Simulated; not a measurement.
# Ge4Yb2Rh4, a composed functional: a self-consistent calculation at fixed positions

Program: an electronic-structure code (development build), plane waves with its own PAW datasets. The cell is strained, with displaced atoms. It was generated, and needn't be a real material.

## Input

Lengths are in Å, energies in eV and positions fractional. Keys for the starting density, mixing and convergence are left out.

```yaml
crystal:
  lattice:
    - [-2.004789, 2.054537, 4.930737]
    - [4.013838, -0.049645, 0.021754]
    - [-0.09929, 8.090282, 0.011533]
  atoms:
    - { symbol: Ge, position: [0.760036, 0.365877, 0.291732] }
    - { symbol: Ge, position: [0.751857, 0.442174, 0.812228] }
    - { symbol: Ge, position: [0.252392, 0.644362, 0.185926] }
    - { symbol: Ge, position: [0.231206, 0.598755, 0.719274] }
    - { symbol: Yb, position: [0.988183, 0.005666, 0.003861] }
    - { symbol: Yb, position: [0.986319, 0.000992, 0.484922] }
    - { symbol: Rh, position: [0.483543, 0.238631, 0.62606] }
    - { symbol: Rh, position: [0.497139, 0.279959, 0.120127] }
    - { symbol: Rh, position: [0.52231, 0.77933, 0.875678] }
    - { symbol: Rh, position: [0.516583, 0.764922, 0.36447] }
kpoints:
  mp_grid: { grid: [4, 5, 3], shift: [0.5, 0.0, 0.5] }
magnetization:
  spin_polarized: false
scf:
  occupations: { method: fermi_dirac }
  lower_state_search: "off"
hamiltonian:
  pseudopotentials: { kind: paw }
  xc: { exchange: pbe, correlation: lyp }
basis:
  ecutwfc: 420
```

## Result

- Free energy: -70353.0702 eV per cell, -7035.3070 eV per atom (its zero depends on the PAW datasets)
- Energy extrapolated to zero smearing: -70352.9412 eV per cell
- Valence electrons: 172
- k-points at the start of the run: 30
- Spin: not polarised

Electrons near each atom are the smooth valence density's integral over a sphere (radii in Å: Ge 1.40, Yb 1.40, Rh 1.40). The spheres may overlap, only waves up to 11 Å⁻¹ are summed, and the values aren't ionic charges.

| Atom | Electrons |
|---|---|
| Ge 1 | 13.73 |
| Ge 2 | 13.89 |
| Ge 3 | 13.75 |
| Ge 4 | 13.57 |
| Yb 5 | 22.19 |
| Yb 6 | 22.11 |
| Rh 7 | 16.56 |
| Rh 8 | 16.76 |
| Rh 9 | 16.85 |
| Rh 10 | 16.63 |

Long-wave Fourier components of the smooth valence density, as its integral over the cell times exp(-iG·r), in electrons:

| h k l | d, Å | Re | Im |
|---|---|---|---|
| 0 0 1 | 7.477 | 5.50 | -2.72 |
| 1 0 1 | 5.114 | 0.48 | -0.96 |
| 1 0 0 | 4.939 | -13.8 | 5.08 |
| 1 0 2 | 3.747 | 5.83 | 6.06 |
| 0 0 2 | 3.739 | 0.89 | 3.67 |
| 0 1 0 | 3.732 | 6.05 | 2.12 |
| 1 -1 0 | 3.704 | 11.0 | 2.02 |
| 1 -1 1 | 3.565 | 2.51 | 0.88 |
| 1 0 -1 | 3.546 | -2.94 | 1.01 |
| 0 1 1 | 3.510 | -5.61 | -1.53 |
| 0 1 -1 | 3.191 | -2.65 | 6.27 |
| 1 -1 -1 | 3.117 | -2.42 | -1.16 |
| 1 -1 2 | 2.884 | 26.3 | 3.11 |
| 0 1 2 | 2.814 | 26.7 | -0.19 |

This state isn't known to be the ground state.
